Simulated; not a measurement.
# Mg3Ru3Sm3, PBE: a self-consistent calculation at fixed positions

Program: an electronic-structure code (development build), plane waves with its own PAW datasets. The cell is a known structure type with other elements put in, then strained and with its atoms displaced. It was generated, and needn't be a real material.

## Input

Lengths are in Å, energies in eV and positions fractional. Keys for the starting density, mixing and convergence are left out.

```yaml
crystal:
  lattice:
    - [3.766516, 6.416128, -0.00716]
    - [-3.57354, 6.304714, -0.061327]
    - [0.032863, -0.02399, 4.475015]
  atoms:
    - { symbol: Mg, position: [0.244093, 0.735075, 0.506312] }
    - { symbol: Mg, position: [0.767222, 0.015522, 0.503135] }
    - { symbol: Mg, position: [0.982677, 0.217003, 0.517143] }
    - { symbol: Ru, position: [0.992799, 0.025766, 0.058556] }
    - { symbol: Ru, position: [0.30978, 0.361717, 0.521757] }
    - { symbol: Ru, position: [0.66455, 0.678073, 0.484303] }
    - { symbol: Sm, position: [0.574599, 0.429333, 0.04467] }
    - { symbol: Sm, position: [0.415743, 0.008209, 0.947934] }
    - { symbol: Sm, position: [0.011371, 0.550024, 0.999428] }
kpoints:
  mp_grid: { grid: [3, 3, 4], shift: [0.0, 0.0, 0.0] }
magnetization:
  spin_polarized: false
scf:
  occupations: { method: fermi_dirac }
  lower_state_search: "off"
hamiltonian:
  pseudopotentials: { kind: paw }
  xc: pbe
basis:
  ecutwfc: 420
```

## Result

- Free energy: -48127.6311 eV per cell, -5347.5146 eV per atom (its zero depends on the PAW datasets)
- Energy extrapolated to zero smearing: -48126.4549 eV per cell
- Valence electrons: 126
- k-points at the start of the run: 19
- Spin: not polarised

Electrons near each atom are the smooth valence density's integral over a sphere (radii in Å: Mg 1.40, Ru 1.40, Sm 1.40). The spheres may overlap, only waves up to 11 Å⁻¹ are summed, and the values aren't ionic charges.

| Atom | Electrons |
|---|---|
| Mg 1 | 9.12 |
| Mg 2 | 9.06 |
| Mg 3 | 9.21 |
| Ru 4 | 15.07 |
| Ru 5 | 15.04 |
| Ru 6 | 14.94 |
| Sm 7 | 13.70 |
| Sm 8 | 13.68 |
| Sm 9 | 13.69 |

Long-wave Fourier components of the smooth valence density, as its integral over the cell times exp(-iG·r), in electrons:

| h k l | d, Å | Re | Im |
|---|---|---|---|
| 1 0 0 | 6.440 | 1.76 | -1.12 |
| 1 1 0 | 6.358 | 2.18 | -1.06 |
| 0 1 0 | 6.273 | -2.94 | -3.43 |
| 0 0 1 | 4.474 | -4.25 | -2.20 |
| 2 1 0 | 3.720 | 18.5 | 5.96 |
| 1 0 1 | 3.688 | 10.5 | -4.29 |
| 1 1 -1 | 3.678 | 2.94 | 5.62 |
| 0 1 -1 | 3.675 | 4.19 | -5.81 |
| 1 -1 0 | 3.668 | 14.1 | 6.71 |
| 1 0 -1 | 3.662 | -0.83 | 2.83 |
| 1 1 1 | 3.640 | 1.33 | -13.2 |
| 1 2 0 | 3.623 | 16.1 | -10.9 |
| 0 1 1 | 3.612 | 6.07 | -2.77 |
| 2 0 0 | 3.220 | 9.65 | 0.84 |

This state isn't known to be the ground state.
